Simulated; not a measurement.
# S24Au6P6, r2SCAN: a self-consistent calculation at fixed positions

Program: an electronic-structure code (development build), plane waves with its own PAW datasets. The cell is a slab in vacuum. It was generated, and needn't be a real material.

## Input

Lengths are in Å, energies in eV and positions fractional. Keys for the starting density, mixing and convergence are left out.

```yaml
crystal:
  lattice:
    - [7.242587, 0.0, 0.0]
    - [-0.593431, -9.993896, 0.0]
    - [0.0, 0.0, 21.253546]
  atoms:
    - { symbol: S, position: [0.344058, 0.872749, 0.144442] }
    - { symbol: S, position: [0.503133, 0.246118, 0.363546] }
    - { symbol: S, position: [0.677688, 0.581936, 0.5607] }
    - { symbol: S, position: [0.770036, 0.43592, 0.019342] }
    - { symbol: S, position: [0.925049, 0.759104, 0.241925] }
    - { symbol: S, position: [0.077968, 0.116996, 0.459385] }
    - { symbol: S, position: [0.121722, 0.549175, 0.125424] }
    - { symbol: S, position: [0.274313, 0.888, 0.348473] }
    - { symbol: S, position: [0.452454, 0.2359, 0.571083] }
    - { symbol: S, position: [0.99732, 0.771451, 0.02824] }
    - { symbol: S, position: [0.149379, 0.121033, 0.245718] }
    - { symbol: S, position: [0.318737, 0.489271, 0.459365] }
    - { symbol: S, position: [0.649995, 0.573713, 0.152901] }
    - { symbol: S, position: [0.793766, 0.944117, 0.369682] }
    - { symbol: S, position: [0.94008, 0.315579, 0.574537] }
    - { symbol: S, position: [0.500402, 0.703558, 0.017865] }
    - { symbol: S, position: [0.645571, 0.059823, 0.228841] }
    - { symbol: S, position: [0.748683, 0.404202, 0.439676] }
    - { symbol: Au, position: [0.152317, 0.303909, 0.189061] }
    - { symbol: Au, position: [0.262086, 0.69569, 0.40362] }
    - { symbol: Au, position: [0.437122, 0.026798, 0.611917] }
    - { symbol: Au, position: [0.626308, 0.820034, 0.19073] }
    - { symbol: Au, position: [0.771913, 0.168388, 0.400194] }
    - { symbol: Au, position: [0.928005, 0.549225, 0.607177] }
    - { symbol: S, position: [0.378739, 0.231802, 0.13308] }
    - { symbol: S, position: [0.535051, 0.590033, 0.334358] }
    - { symbol: S, position: [0.670782, 0.907057, 0.554018] }
    - { symbol: S, position: [0.742982, 0.04551, 0.030547] }
    - { symbol: S, position: [0.905187, 0.434166, 0.258075] }
    - { symbol: S, position: [0.019278, 0.762483, 0.46912] }
    - { symbol: P, position: [0.398917, 0.065917, 0.176706] }
    - { symbol: P, position: [0.517862, 0.418171, 0.403532] }
    - { symbol: P, position: [0.700162, 0.799542, 0.618182] }
    - { symbol: P, position: [0.887337, 0.568344, 0.201969] }
    - { symbol: P, position: [0.027755, 0.920734, 0.407425] }
    - { symbol: P, position: [0.211702, 0.280352, 0.634445] }
kpoints:
  mp_grid: { grid: [3, 2, 1], shift: [0.5, 0.0, 0.0] }
magnetization:
  spin_polarized: false
scf:
  occupations: { method: fermi_dirac, width: 0.0472 }
  lower_state_search: "off"
hamiltonian:
  pseudopotentials: { kind: paw }
  xc: r2scan
basis:
  ecutwfc: 500
```

## Result

- Free energy: -105255.0180 eV per cell, -2923.7505 eV per atom (its zero depends on the PAW datasets)
- Energy extrapolated to zero smearing: -105254.9198 eV per cell
- Valence electrons: 288
- k-points at the start of the run: 4
- Spin: not polarised

Electrons near each atom are the smooth valence density's integral over a sphere (radii in Å: S 1.32, Au 1.40, P 1.39). The spheres may overlap, only waves up to 11 Å⁻¹ are summed, and the values aren't ionic charges.

| Atom | Electrons |
|---|---|
| S 1 | 5.36 |
| S 2 | 5.66 |
| S 3 | 5.42 |
| S 4 | 4.69 |
| S 5 | 5.30 |
| S 6 | 5.14 |
| S 7 | 5.00 |
| S 8 | 5.37 |
| S 9 | 5.28 |
| S 10 | 4.67 |
| S 11 | 5.34 |
| S 12 | 5.43 |
| S 13 | 5.32 |
| S 14 | 5.63 |
| S 15 | 5.11 |
| S 16 | 4.69 |
| S 17 | 5.28 |
| S 18 | 5.62 |
| Au 19 | 18.01 |
| Au 20 | 17.95 |
| Au 21 | 17.80 |
| Au 22 | 17.77 |
| Au 23 | 17.91 |
| Au 24 | 17.95 |
| S 25 | 5.72 |
| S 26 | 5.12 |
| S 27 | 5.74 |
| S 28 | 4.71 |
| S 29 | 5.65 |
| S 30 | 5.42 |
| P 31 | 5.36 |
| P 32 | 5.97 |
| P 33 | 4.93 |
| P 34 | 5.72 |
| P 35 | 5.40 |
| P 36 | 4.07 |

Long-wave Fourier components of the smooth valence density, as the integral over the cell of the density times exp(-iG·r), in electrons:

| h k l | d, Å | Re | Im |
|---|---|---|---|
| 0 0 1 | 21.253 | -76.1 | -101 |
| 0 0 2 | 10.627 | 13.6 | -46.6 |
| 0 1 0 | 9.994 | 1.02 | 6.40 |
| 0 1 1 | 9.044 | 2.12 | 3.80 |
| 0 1 -1 | 9.044 | -5.79 | 13.4 |
| 0 1 2 | 7.280 | -8.99 | 10.7 |
| 0 1 -2 | 7.280 | -8.26 | 0.13 |
| 1 0 0 | 7.230 | -5.68 | 15.5 |
| 0 0 3 | 7.085 | -8.92 | 11.0 |
| 1 0 1 | 6.845 | -4.96 | -2.22 |
| 1 0 -1 | 6.845 | 0.38 | -4.34 |
| 1 -1 0 | 6.030 | -25.5 | 4.94 |
| 1 0 2 | 5.978 | 3.35 | 16.2 |
| 1 0 -2 | 5.978 | 0.91 | 3.54 |

This state isn't known to be the ground state.
